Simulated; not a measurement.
# O4K2F2S2, PBE: a self-consistent calculation at fixed positions

Program: an electronic-structure code (development build), plane waves with its own PAW datasets. The cell matches entry 1521393 of the Crystallography Open Database, at 1.007 times its volume per atom.

## Input

Lengths are in Å, energies in eV and positions fractional. Keys for the starting density, mixing and convergence are left out.

```yaml
crystal:
  lattice:
    - [6.977849, 0.0, 0.0]
    - [0.0, 5.675892, 0.0]
    - [-1.421739, 0.0, 4.44686]
  atoms:
    - { symbol: O, position: [0.6891, 0.0363, 0.3323] }
    - { symbol: O, position: [0.3109, 0.5363, 0.6677] }
    - { symbol: O, position: [0.3109, 0.9637, 0.6677] }
    - { symbol: O, position: [0.6891, 0.4637, 0.3323] }
    - { symbol: K, position: [0.2894, 0.25, 0.1517] }
    - { symbol: K, position: [0.7106, 0.75, 0.8483] }
    - { symbol: F, position: [0.8814, 0.25, 0.7818] }
    - { symbol: F, position: [0.1186, 0.75, 0.2182] }
    - { symbol: S, position: [0.8278, 0.25, 0.4245] }
    - { symbol: S, position: [0.1722, 0.75, 0.5755] }
kpoints:
  mp_grid: { grid: [3, 3, 4], shift: [0.5, 0.5, 0.0] }
magnetization:
  spin_polarized: false
scf:
  occupations: { method: fermi_dirac }
  lower_state_search: "off"
hamiltonian:
  pseudopotentials: { kind: paw }
  xc: pbe
basis:
  ecutwfc: 420
```

## Result

- Free energy: -8767.9166 eV per cell, -876.7917 eV per atom (its zero depends on the PAW datasets)
- Energy extrapolated to zero smearing: -8767.9166 eV per cell
- Valence electrons: 68
- k-points at the start of the run: 14
- Spin: not polarised

Electrons near each atom are the smooth valence density's integral over a sphere (radii in Å: O 0.95, K 1.40, F 0.96, S 1.32). The spheres may overlap, only waves up to 11 Å⁻¹ are summed, and the values aren't ionic charges.

| Atom | Electrons |
|---|---|
| O 1 | 5.83 |
| O 2 | 5.83 |
| O 3 | 5.83 |
| O 4 | 5.83 |
| K 5 | 7.82 |
| K 6 | 7.82 |
| F 7 | 6.82 |
| F 8 | 6.82 |
| S 9 | 7.93 |
| S 10 | 7.93 |

Long-wave Fourier components of the smooth valence density, as its integral over the cell times exp(-iG·r), in electrons:

| h k l | d, Å | Re | Im |
|---|---|---|---|
| 1 0 0 | 6.646 | 1.93 | 0.00 |
| 0 0 1 | 4.447 | -7.26 | 0.00 |
| 1 0 -1 | 4.360 | -1.02 | 0.00 |
| 1 1 0 | 4.316 | 6.55 | 0.00 |
| 1 -1 0 | 4.316 | -6.55 | 0.00 |
| 0 1 1 | 3.501 | -4.66 | 0.00 |
| 0 1 -1 | 3.501 | 4.66 | 0.00 |
| 1 1 -1 | 3.458 | -21.9 | 0.00 |
| 1 -1 -1 | 3.458 | 21.9 | 0.00 |
| 2 0 0 | 3.323 | -25.3 | 0.00 |
| 1 0 1 | 3.265 | 2.66 | 0.00 |
| 2 0 -1 | 3.164 | 19.5 | 0.00 |
| 2 1 0 | 2.868 | 15.9 | 0.00 |
| 2 -1 0 | 2.868 | -15.9 | 0.00 |

This state isn't known to be the ground state.
